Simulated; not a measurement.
# Mn2Sn2Ce2, r2SCAN: a self-consistent calculation at fixed positions

Program: an electronic-structure code (development build), plane waves with its own PAW datasets. The cell is a known structure type with other elements put in, at an estimated volume. It was generated, and needn't be a real material.

## Input

Lengths are in Å, energies in eV and positions fractional. Keys for the starting density, mixing and convergence are left out.

```yaml
crystal:
  lattice:
    - [4.561531, 0.0, 0.0]
    - [0.0, 4.561531, 0.0]
    - [0.0, 0.0, 7.636801]
  atoms:
    - { symbol: Mn, position: [0.0, 0.0, 0.0] }
    - { symbol: Mn, position: [0.5, 0.5, 0.0] }
    - { symbol: Sn, position: [0.0, 0.5, 0.737] }
    - { symbol: Sn, position: [0.5, 0.0, 0.263] }
    - { symbol: Ce, position: [0.0, 0.5, 0.168] }
    - { symbol: Ce, position: [0.5, 0.0, 0.832] }
kpoints:
  mp_grid: { grid: [4, 4, 3], shift: [0.5, 0.5, 0.5] }
magnetization:
  spin_polarized: false
scf:
  occupations: { method: fermi_dirac, width: 0.0251 }
  lower_state_search: standard
hamiltonian:
  pseudopotentials: { kind: paw }
  xc: r2scan
basis:
  ecutwfc: 500
```

## Result

- Free energy: -33062.2359 eV per cell, -5510.3727 eV per atom (its zero depends on the PAW datasets)
- Energy extrapolated to zero smearing: -33062.2245 eV per cell
- Valence electrons: 82
- k-points at the start of the run: 6
- Spin: not polarised

Electrons near each atom are the smooth valence density's integral over a sphere (radii in Å: Mn 1.40, Sn 1.40, Ce 1.40). The spheres may overlap, only waves up to 11 Å⁻¹ are summed, and the values aren't ionic charges.

| Atom | Electrons |
|---|---|
| Mn 1 | 14.78 |
| Mn 2 | 14.78 |
| Sn 3 | 12.23 |
| Sn 4 | 12.23 |
| Ce 5 | 9.63 |
| Ce 6 | 9.63 |

Long-wave Fourier components of the smooth valence density, as its integral over the cell times exp(-iG·r), in electrons:

| h k l | d, Å | Re | Im |
|---|---|---|---|
| 0 0 1 | 7.637 | 36.2 | 0.00 |
| 0 1 1 | 3.916 | 0.00 | -8.40 |
| 0 1 -1 | 3.916 | 0.00 | 8.40 |
| 1 0 1 | 3.916 | 0.00 | 8.40 |
| 1 0 -1 | 3.916 | 0.00 | -8.40 |
| 0 0 2 | 3.818 | -1.90 | 0.00 |
| 1 1 0 | 3.225 | -5.50 | 0.00 |
| 1 -1 0 | 3.225 | -5.50 | 0.00 |
| 1 1 1 | 2.971 | 17.6 | 0.00 |
| 1 1 -1 | 2.971 | 17.6 | 0.00 |
| 1 -1 1 | 2.971 | 17.6 | 0.00 |
| 1 -1 -1 | 2.971 | 17.6 | 0.00 |
| 0 1 2 | 2.928 | 0.00 | 10.2 |
| 0 1 -2 | 2.928 | 0.00 | -10.2 |

This state isn't known to be the ground state.
